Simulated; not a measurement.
# Dy4Ge7PNi4, PBE: a self-consistent calculation at fixed positions

Program: an electronic-structure code (development build), plane waves with its own PAW datasets. The cell is a crystal's, with a point defect. It was generated, and needn't be a real material.

## Input

Lengths are in Å, energies in eV and positions fractional. Keys for the starting density, mixing and convergence are left out.

```yaml
crystal:
  lattice:
    - [0.15513, 8.601694, -0.177677]
    - [4.114957, 0.073123, 0.14179]
    - [1.867898, 4.495202, -7.921074]
  atoms:
    - { symbol: Dy, position: [0.708025, 0.227406, 0.575026] }
    - { symbol: Dy, position: [0.288899, 0.765863, 0.41847] }
    - { symbol: Dy, position: [0.289819, 0.012438, 0.995954] }
    - { symbol: Dy, position: [0.720732, 0.993643, 0.993416] }
    - { symbol: Ge, position: [0.916652, 0.40575, 0.168701] }
    - { symbol: Ge, position: [0.091266, 0.58469, 0.824053] }
    - { symbol: Ge, position: [0.573317, 0.586231, 0.841424] }
    - { symbol: Ge, position: [0.419884, 0.385983, 0.150231] }
    - { symbol: Ge, position: [0.347821, 0.198359, 0.616244] }
    - { symbol: Ge, position: [0.025714, 0.200236, 0.630765] }
    - { symbol: Ge, position: [0.637532, 0.791466, 0.388346] }
    - { symbol: P, position: [0.97518, 0.792389, 0.387127] }
    - { symbol: Ni, position: [0.580362, 0.362973, 0.30577] }
    - { symbol: Ni, position: [0.113984, 0.350864, 0.307543] }
    - { symbol: Ni, position: [0.42003, 0.666642, 0.68382] }
    - { symbol: Ni, position: [0.900443, 0.660933, 0.685101] }
kpoints:
  mp_grid: { grid: [3, 5, 3], shift: [0.0, 0.0, 0.5] }
magnetization:
  spin_polarized: false
scf:
  occupations: { method: fermi_dirac }
  lower_state_search: "off"
hamiltonian:
  pseudopotentials: { kind: paw }
  xc: pbe
basis:
  ecutwfc: 420
```

## Result

- Free energy: -96596.4958 eV per cell, -6037.2810 eV per atom (its zero depends on the PAW datasets)
- Energy extrapolated to zero smearing: -96594.9411 eV per cell
- Valence electrons: 255
- k-points at the start of the run: 23
- Spin: not polarised

Electrons near each atom are the smooth valence density's integral over a sphere (radii in Å: Dy 1.40, Ge 1.40, P 1.39, Ni 1.38). The spheres may overlap, only waves up to 11 Å⁻¹ are summed, and the values aren't ionic charges.

| Atom | Electrons |
|---|---|
| Dy 1 | 18.05 |
| Dy 2 | 18.07 |
| Dy 3 | 17.91 |
| Dy 4 | 17.90 |
| Ge 5 | 12.80 |
| Ge 6 | 12.89 |
| Ge 7 | 13.27 |
| Ge 8 | 13.30 |
| Ge 9 | 13.22 |
| Ge 10 | 13.29 |
| Ge 11 | 13.23 |
| P 12 | 4.69 |
| Ni 13 | 18.00 |
| Ni 14 | 18.00 |
| Ni 15 | 18.05 |
| Ni 16 | 18.07 |

Long-wave Fourier components of the smooth valence density, as its integral over the cell times exp(-iG·r), in electrons:

| h k l | d, Å | Re | Im |
|---|---|---|---|
| 0 0 1 | 7.884 | -26.3 | 7.59 |
| 1 0 1 | 7.683 | -5.17 | 8.52 |
| 1 0 0 | 7.413 | -20.1 | -4.22 |
| 1 0 2 | 4.571 | -7.45 | -7.29 |
| 1 0 -1 | 4.401 | 2.81 | -5.70 |
| 2 0 1 | 4.296 | -29.1 | 11.3 |
| 0 1 0 | 4.042 | -27.3 | -8.01 |
| 0 0 2 | 3.942 | -15.1 | -9.13 |
| 0 1 1 | 3.908 | -16.9 | 6.01 |
| 2 0 2 | 3.841 | 7.21 | -6.97 |
| 1 1 1 | 3.760 | -14.6 | 7.67 |
| 2 0 0 | 3.707 | 0.73 | -2.49 |
| 1 -1 0 | 3.651 | -9.29 | 7.85 |
| 1 1 0 | 3.455 | -0.90 | -7.51 |

This state isn't known to be the ground state.
